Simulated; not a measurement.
# NaVO3, r2SCAN: a self-consistent calculation at fixed positions

Program: an electronic-structure code (development build), plane waves with its own PAW datasets. The cell is a known structure type with other elements put in, at an estimated volume. It was generated, and needn't be a real material.

## Input

Lengths are in Å, energies in eV and positions fractional. Keys for the starting density, mixing and convergence are left out.

```yaml
crystal:
  lattice:
    - [3.741973, 0.0, 0.0]
    - [0.0, 3.741973, 0.0]
    - [0.0, 0.0, 3.741973]
  atoms:
    - { symbol: Na, position: [0.0, 0.0, 0.0] }
    - { symbol: V, position: [0.5, 0.5, 0.5] }
    - { symbol: O, position: [0.5, 0.5, 0.0] }
    - { symbol: O, position: [0.0, 0.5, 0.5] }
    - { symbol: O, position: [0.5, 0.0, 0.5] }
kpoints:
  mp_grid: { grid: [5, 5, 5], shift: [0.0, 0.0, 0.0] }
magnetization:
  spin_polarized: false
scf:
  occupations: { method: fermi_dirac }
  lower_state_search: "off"
hamiltonian:
  pseudopotentials: { kind: paw }
  xc: r2scan
basis:
  ecutwfc: 500
```

## Result

- Free energy: -6115.3137 eV per cell, -1223.0627 eV per atom (its zero depends on the PAW datasets)
- Energy extrapolated to zero smearing: -6115.2999 eV per cell
- Valence electrons: 40
- k-points at the start of the run: 10
- Spin: not polarised

Electrons near each atom are the smooth valence density's integral over a sphere (radii in Å: Na 1.40, V 1.40, O 0.95). The spheres may overlap, only waves up to 11 Å⁻¹ are summed, and the values aren't ionic charges.

| Atom | Electrons |
|---|---|
| Na 1 | 8.28 |
| V 2 | 13.82 |
| O 3 | 5.74 |
| O 4 | 5.74 |
| O 5 | 5.74 |

Long-wave Fourier components of the smooth valence density, as the integral over the cell of the density times exp(-iG·r), in electrons:

| h k l | d, Å | Re | Im |
|---|---|---|---|
| 0 0 1 | 3.742 | -7.06 | 0.00 |
| 0 1 0 | 3.742 | -7.06 | 0.00 |
| 1 0 0 | 3.742 | -7.06 | 0.00 |
| 0 1 1 | 2.646 | 9.51 | 0.00 |
| 0 1 -1 | 2.646 | 9.51 | 0.00 |
| 1 0 1 | 2.646 | 9.51 | 0.00 |
| 1 0 -1 | 2.646 | 9.51 | 0.00 |
| 1 1 0 | 2.646 | 9.51 | 0.00 |
| 1 -1 0 | 2.646 | 9.51 | 0.00 |
| 1 1 1 | 2.160 | 9.59 | 0.00 |
| 1 1 -1 | 2.160 | 9.59 | 0.00 |
| 1 -1 1 | 2.160 | 9.59 | 0.00 |
| 1 -1 -1 | 2.160 | 9.59 | 0.00 |
| 0 0 2 | 1.871 | 18.5 | 0.00 |

This state isn't known to be the ground state.
